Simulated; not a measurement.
# Cu2Al2S4, a composed functional: a self-consistent calculation at fixed positions

Program: an electronic-structure code (development build), plane waves with its own PAW datasets. The cell is a known structure type with other elements put in, at an estimated volume. It was generated, and needn't be a real material.

## Input

Lengths are in Å, energies in eV and positions fractional. Keys for the starting density, mixing and convergence are left out.

```yaml
crystal:
  lattice:
    - [3.313194, 0.0, 0.0]
    - [-1.656597, 2.869316, 0.0]
    - [0.0, 0.0, 13.248899]
  atoms:
    - { symbol: Cu, position: [0.3333, 0.6667, 0.25] }
    - { symbol: Cu, position: [0.6666, 0.3333, 0.75] }
    - { symbol: Al, position: [0.0, 0.0, 0.0] }
    - { symbol: Al, position: [0.0, 0.0, 0.5] }
    - { symbol: S, position: [0.3333, 0.6667, 0.0843] }
    - { symbol: S, position: [0.6666, 0.3333, 0.5843] }
    - { symbol: S, position: [0.3333, 0.6667, 0.4157] }
    - { symbol: S, position: [0.6667, 0.3334, 0.9157] }
kpoints:
  mp_grid: { grid: [4, 4, 1], shift: [0, 0, 0] }
magnetization:
  spin_polarized: false
scf:
  occupations: { method: gaussian, width: 0.0765 }
hamiltonian:
  pseudopotentials: { kind: paw }
  xc: { exchange: pbe, correlation: pbe, exx: { coeff: 0.43 } }
basis:
  ecutwfc: 420
```

## Result

The hybrid ran on the mesh above. Its free energy and density were then corrected to a 6×6×2 mesh, by adding the change that a PBE run showed between the two meshes.

- Free energy: -17942.9840 eV per cell, -2242.8730 eV per atom (its zero depends on the PAW datasets)
- Valence electrons: 68
- k-points at the start of the run: 10
- Spin: not polarised

Electrons near each atom are the smooth valence density's integral over a sphere (radii in Å: Cu 1.40, Al 1.40, S 1.32). The spheres may overlap, only waves up to 11 Å⁻¹ are summed, and the values aren't ionic charges.

| Atom | Electrons |
|---|---|
| Cu 1 | 18.58 |
| Cu 2 | 18.58 |
| Al 3 | 3.39 |
| Al 4 | 3.39 |
| S 5 | 5.83 |
| S 6 | 5.83 |
| S 7 | 5.83 |
| S 8 | 5.83 |

Long-wave Fourier components of the smooth valence density, as the integral over the cell of the density times exp(-iG·r), in electrons:

| h k l | d, Å | Re | Im |
|---|---|---|---|
| 0 0 2 | 6.624 | -21.4 | 0.00 |
| 0 0 4 | 3.312 | 25.3 | 0.00 |
| 0 1 0 | 2.869 | -18.4 | 0.00 |
| 1 0 0 | 2.869 | -18.5 | -0.01 |
| 1 -1 0 | 2.869 | -18.5 | -0.01 |
| 0 1 1 | 2.804 | 28.8 | 0.00 |
| 0 1 -1 | 2.804 | -28.8 | 0.00 |
| 1 0 1 | 2.804 | -28.8 | -0.01 |
| 1 0 -1 | 2.804 | 28.8 | 0.01 |
| 1 -1 1 | 2.804 | 28.8 | 0.01 |
| 1 -1 -1 | 2.804 | -28.8 | -0.01 |
| 0 1 2 | 2.633 | 12.2 | 0.00 |
| 0 1 -2 | 2.633 | 12.2 | 0.00 |
| 1 0 2 | 2.633 | 12.3 | 0.01 |

This state isn't known to be the ground state.
